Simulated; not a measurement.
# NCH4F, r2SCAN: a self-consistent calculation at fixed positions

Program: an electronic-structure code (development build), plane waves with its own PAW datasets. The system is an isolated atom, molecule or cluster in a periodic box.

## Input

Lengths are in Å, energies in eV and positions fractional. Keys for the starting density, mixing and convergence are left out.

```yaml
crystal:
  lattice:
    - [12.896165, 0.0, 0.0]
    - [0.0, 12.033283, 0.0]
    - [0.0, 0.0, 13.128005]
  atoms:
    - { symbol: "N", position: [0.552557894, 0.53141735, 0.468064562] }
    - { symbol: C, position: [0.465037055, 0.50773992, 0.523675616] }
    - { symbol: H, position: [0.603953895, 0.466351421, 0.48178459] }
    - { symbol: H, position: [0.528686672, 0.519120351, 0.38905193] }
    - { symbol: H, position: [0.396046105, 0.52392777, 0.477654769] }
    - { symbol: H, position: [0.46868569, 0.424445737, 0.551516189] }
    - { symbol: F, position: [0.456981008, 0.575554263, 0.61094807] }
kpoints:
  mp_grid: { grid: [1, 1, 1], shift: [0.0, 0.0, 0.0] }
magnetization:
  spin_polarized: false
scf:
  occupations: { method: fermi_dirac }
  lower_state_search: "off"
hamiltonian:
  pseudopotentials: { kind: paw }
  xc: r2scan
basis:
  ecutwfc: 500
```

## Result

- Free energy: -1509.9463 eV per cell, -215.7066 eV per atom (its zero depends on the PAW datasets)
- Energy extrapolated to zero smearing: -1509.9463 eV per cell
- Valence electrons: 20
- k-points at the start of the run: 1
- Spin: not polarised

Electrons near each atom are the smooth valence density's integral over a sphere (radii in Å: N 1.02, C 1.06, H 0.66, F 0.96). The spheres may overlap, only waves up to 11 Å⁻¹ are summed, and the values aren't ionic charges.

| Atom | Electrons |
|---|---|
| N 1 | 5.51 |
| C 2 | 5.07 |
| H 3 | 0.93 |
| H 4 | 0.84 |
| H 5 | 0.90 |
| H 6 | 0.94 |
| F 7 | 6.83 |

Long-wave Fourier components of the smooth valence density, as its integral over the cell times exp(-iG·r), in electrons:

| h k l | d, Å | Re | Im |
|---|---|---|---|
| 0 0 1 | 13.128 | -17.5 | 3.65 |
| 1 0 0 | 12.896 | -18.5 | -1.12 |
| 0 1 0 | 12.033 | -18.4 | 4.14 |
| 1 0 1 | 9.200 | 18.0 | -2.81 |
| 1 0 -1 | 9.200 | 14.4 | 4.23 |
| 0 1 1 | 8.871 | 14.5 | -6.37 |
| 0 1 -1 | 8.871 | 17.9 | -0.20 |
| 1 1 0 | 8.798 | 17.7 | -2.96 |
| 1 -1 0 | 8.798 | 16.5 | 4.80 |
| 1 1 1 | 7.309 | -15.4 | 6.07 |
| 1 1 -1 | 7.309 | -15.4 | -1.05 |
| 1 -1 1 | 7.309 | -17.8 | -1.25 |
| 1 -1 -1 | 7.309 | -11.3 | -6.05 |
| 0 0 2 | 6.564 | 11.4 | -5.13 |

This state isn't known to be the ground state.
